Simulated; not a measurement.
# Ca2Ni2Sn2H2, PBE: a self-consistent calculation at fixed positions

Program: an electronic-structure code (development build), plane waves with its own PAW datasets. The cell is a known structure type with other elements put in, at an estimated volume. It was generated, and needn't be a real material.

## Input

Lengths are in Å, energies in eV and positions fractional. Keys for the starting density, mixing and convergence are left out.

```yaml
crystal:
  lattice:
    - [4.129369, 0.0, 0.0]
    - [0.0, 4.129369, 0.0]
    - [0.0, 0.0, 8.00856]
  atoms:
    - { symbol: Ca, position: [0.25, 0.25, 0.1507] }
    - { symbol: Ca, position: [0.75, 0.75, 0.8493] }
    - { symbol: Ni, position: [0.75, 0.25, 0.5] }
    - { symbol: Ni, position: [0.25, 0.75, 0.5] }
    - { symbol: Sn, position: [0.25, 0.25, 0.6605] }
    - { symbol: Sn, position: [0.75, 0.75, 0.3395] }
    - { symbol: H, position: [0.75, 0.25, 0.0] }
    - { symbol: H, position: [0.25, 0.75, 0.0] }
kpoints:
  mp_grid: { grid: [4, 4, 3], shift: [0.0, 0.0, 0.0] }
magnetization:
  spin_polarized: false
scf:
  occupations: { method: fermi_dirac }
  lower_state_search: "off"
hamiltonian:
  pseudopotentials: { kind: paw }
  xc: pbe
total_charge: 1
basis:
  ecutwfc: 420
```

## Result

- Free energy: -27406.4869 eV per cell, -3425.8109 eV per atom (its zero depends on the PAW datasets)
- Energy extrapolated to zero smearing: -27406.4445 eV per cell
- Valence electrons: 85
- k-points at the start of the run: 12
- Spin: not polarised

Electrons near each atom are the smooth valence density's integral over a sphere (radii in Å: Ca 1.40, Ni 1.38, Sn 1.40, H 0.66). The spheres may overlap, only waves up to 11 Å⁻¹ are summed, and the values aren't ionic charges.

| Atom | Electrons |
|---|---|
| Ca 1 | 8.37 |
| Ca 2 | 8.37 |
| Ni 3 | 17.77 |
| Ni 4 | 17.77 |
| Sn 5 | 12.47 |
| Sn 6 | 12.47 |
| H 7 | 0.62 |
| H 8 | 0.62 |

Long-wave Fourier components of the smooth valence density, as its integral over the cell times exp(-iG·r), in electrons:

| h k l | d, Å | Re | Im |
|---|---|---|---|
| 0 0 1 | 8.009 | -35.6 | 0.00 |
| 0 0 2 | 4.004 | 19.3 | 0.00 |
| 0 1 1 | 3.670 | 5.51 | 0.00 |
| 0 1 -1 | 3.670 | -5.51 | 0.00 |
| 1 0 1 | 3.670 | 5.51 | 0.00 |
| 1 0 -1 | 3.670 | -5.51 | 0.00 |
| 1 1 0 | 2.920 | 1.56 | 0.00 |
| 1 -1 0 | 2.920 | -1.56 | 0.00 |
| 0 1 2 | 2.875 | -24.4 | 0.00 |
| 0 1 -2 | 2.875 | 24.4 | 0.00 |
| 1 0 2 | 2.875 | -24.4 | 0.00 |
| 1 0 -2 | 2.875 | 24.4 | 0.00 |
| 1 1 1 | 2.743 | -22.6 | 0.00 |
| 1 1 -1 | 2.743 | -22.6 | 0.00 |

This state isn't known to be the ground state.
